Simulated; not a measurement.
# YbIn5Co, a composed functional: a self-consistent calculation at fixed positions

Program: an electronic-structure code (development build), plane waves with its own PAW datasets. The cell is disordered. It was generated, and needn't be a real material.

## Input

Lengths are in Å, energies in eV and positions fractional. Keys for the starting density, mixing and convergence are left out.

```yaml
crystal:
  lattice:
    - [5.230386, -1.193594, 0.064733]
    - [-0.273564, 5.677126, 1.992221]
    - [0.361539, -0.477959, 5.670486]
  atoms:
    - { symbol: Yb, position: [0.701349, 0.614286, 0.348435] }
    - { symbol: In, position: [0.558443, 0.122002, 0.221998] }
    - { symbol: In, position: [0.452715, 0.090691, 0.727862] }
    - { symbol: In, position: [0.071482, 0.123288, 0.083827] }
    - { symbol: In, position: [0.847376, 0.851274, 0.769835] }
    - { symbol: In, position: [0.10925, 0.331253, 0.485681] }
    - { symbol: Co, position: [0.209003, 0.60555, 0.873879] }
kpoints:
  mp_grid: { grid: [4, 3, 4], shift: [0.0, 0.5, 0.0] }
magnetization:
  spin_polarized: false
scf:
  occupations: { method: fermi_dirac }
  lower_state_search: "off"
hamiltonian:
  pseudopotentials: { kind: paw }
  xc: { exchange: slater, correlation: vwn5 }
basis:
  ecutwfc: 420
```

## Result

- Free energy: -45910.5854 eV per cell, -6558.6551 eV per atom (its zero depends on the PAW datasets)
- Energy extrapolated to zero smearing: -45910.4530 eV per cell
- Valence electrons: 106
- k-points at the start of the run: 26
- Spin: not polarised

Electrons near each atom are the smooth valence density's integral over a sphere (radii in Å: Yb 1.40, In 1.40, Co 1.39). The spheres may overlap, only waves up to 11 Å⁻¹ are summed, and the values aren't ionic charges.

| Atom | Electrons |
|---|---|
| Yb 1 | 22.07 |
| In 2 | 11.57 |
| In 3 | 11.62 |
| In 4 | 11.68 |
| In 5 | 11.58 |
| In 6 | 11.56 |
| Co 7 | 16.17 |

Long-wave Fourier components of the smooth valence density, as its integral over the cell times exp(-iG·r), in electrons:

| h k l | d, Å | Re | Im |
|---|---|---|---|
| 0 1 0 | 5.598 | -2.21 | 1.68 |
| 0 0 1 | 5.450 | -0.98 | -1.65 |
| 1 0 0 | 5.124 | 1.51 | 2.94 |
| 0 1 1 | 4.603 | 2.71 | 9.86 |
| 1 -1 0 | 4.460 | 10.5 | 0.41 |
| 1 0 1 | 4.083 | 26.8 | -8.45 |
| 1 -1 -1 | 3.596 | -2.17 | 19.1 |
| 1 0 -1 | 3.460 | -13.3 | -21.9 |
| 0 1 -1 | 3.451 | 18.4 | -4.87 |
| 1 1 0 | 3.339 | -20.6 | 3.05 |
| 1 -1 1 | 3.323 | -18.4 | -7.92 |
| 1 1 1 | 3.275 | -10.4 | 17.6 |
| 0 2 1 | 2.833 | -10.7 | -9.73 |
| 1 -2 0 | 2.814 | -6.23 | -17.6 |

This state isn't known to be the ground state.
